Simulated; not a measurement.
# Ce2As2Cd2O2, PBE: a self-consistent calculation at fixed positions

Program: an electronic-structure code (development build), plane waves with its own PAW datasets. The cell is disordered. It was generated, and needn't be a real material.

## Input

Lengths are in Å, energies in eV and positions fractional. Keys for the starting density, mixing and convergence are left out.

```yaml
crystal:
  lattice:
    - [5.799414, -0.737262, 0.999503]
    - [0.158043, 4.616819, 0.265273]
    - [-0.411415, -0.073193, 6.199698]
  atoms:
    - { symbol: Ce, position: [0.732917, 0.731186, 0.656504] }
    - { symbol: Ce, position: [0.035767, 0.273774, 0.312803] }
    - { symbol: As, position: [0.54797, 0.396283, 0.3099] }
    - { symbol: As, position: [0.448206, 0.993736, 0.096067] }
    - { symbol: Cd, position: [0.101784, 0.742896, 0.958147] }
    - { symbol: Cd, position: [0.264065, 0.798323, 0.530115] }
    - { symbol: O, position: [0.721523, 0.724077, 0.085116] }
    - { symbol: O, position: [0.999608, 0.173993, 0.819086] }
kpoints:
  mp_grid: { grid: [3, 4, 3], shift: [0.0, 0.0, 0.0] }
magnetization:
  spin_polarized: false
scf:
  occupations: { method: fermi_dirac }
  lower_state_search: "off"
hamiltonian:
  pseudopotentials: { kind: paw }
  xc: pbe
basis:
  ecutwfc: 420
```

## Result

- Free energy: -40504.9201 eV per cell, -5063.1150 eV per atom (its zero depends on the PAW datasets)
- Energy extrapolated to zero smearing: -40504.6576 eV per cell
- Valence electrons: 106
- k-points at the start of the run: 19
- Spin: not polarised

Electrons near each atom are the smooth valence density's integral over a sphere (radii in Å: Ce 1.40, As 1.40, Cd 1.40, O 0.95). The spheres may overlap, only waves up to 11 Å⁻¹ are summed, and the values aren't ionic charges.

| Atom | Electrons |
|---|---|
| Ce 1 | 9.32 |
| Ce 2 | 9.38 |
| As 3 | 14.18 |
| As 4 | 14.10 |
| Cd 5 | 18.92 |
| Cd 6 | 18.93 |
| O 7 | 5.54 |
| O 8 | 5.43 |

Long-wave Fourier components of the smooth valence density, as its integral over the cell times exp(-iG·r), in electrons:

| h k l | d, Å | Re | Im |
|---|---|---|---|
| 0 0 1 | 6.171 | 4.31 | -10.6 |
| 1 0 0 | 5.876 | -0.04 | -16.3 |
| 0 1 0 | 4.606 | 6.30 | 25.8 |
| 1 0 1 | 4.508 | 9.70 | 21.7 |
| 1 0 -1 | 4.042 | 5.70 | -15.1 |
| 0 1 1 | 3.787 | -8.62 | 10.0 |
| 1 -1 0 | 3.787 | -15.0 | -17.0 |
| 0 1 -1 | 3.602 | 25.0 | -0.94 |
| 1 1 0 | 3.482 | 12.0 | -5.94 |
| 1 -1 1 | 3.267 | -9.23 | -8.24 |
| 1 -1 -1 | 3.189 | 1.70 | -5.44 |
| 1 1 1 | 3.177 | -17.3 | 14.0 |
| 0 0 2 | 3.086 | 14.8 | -2.02 |
| 2 0 0 | 2.938 | 6.57 | -14.3 |

This state isn't known to be the ground state.
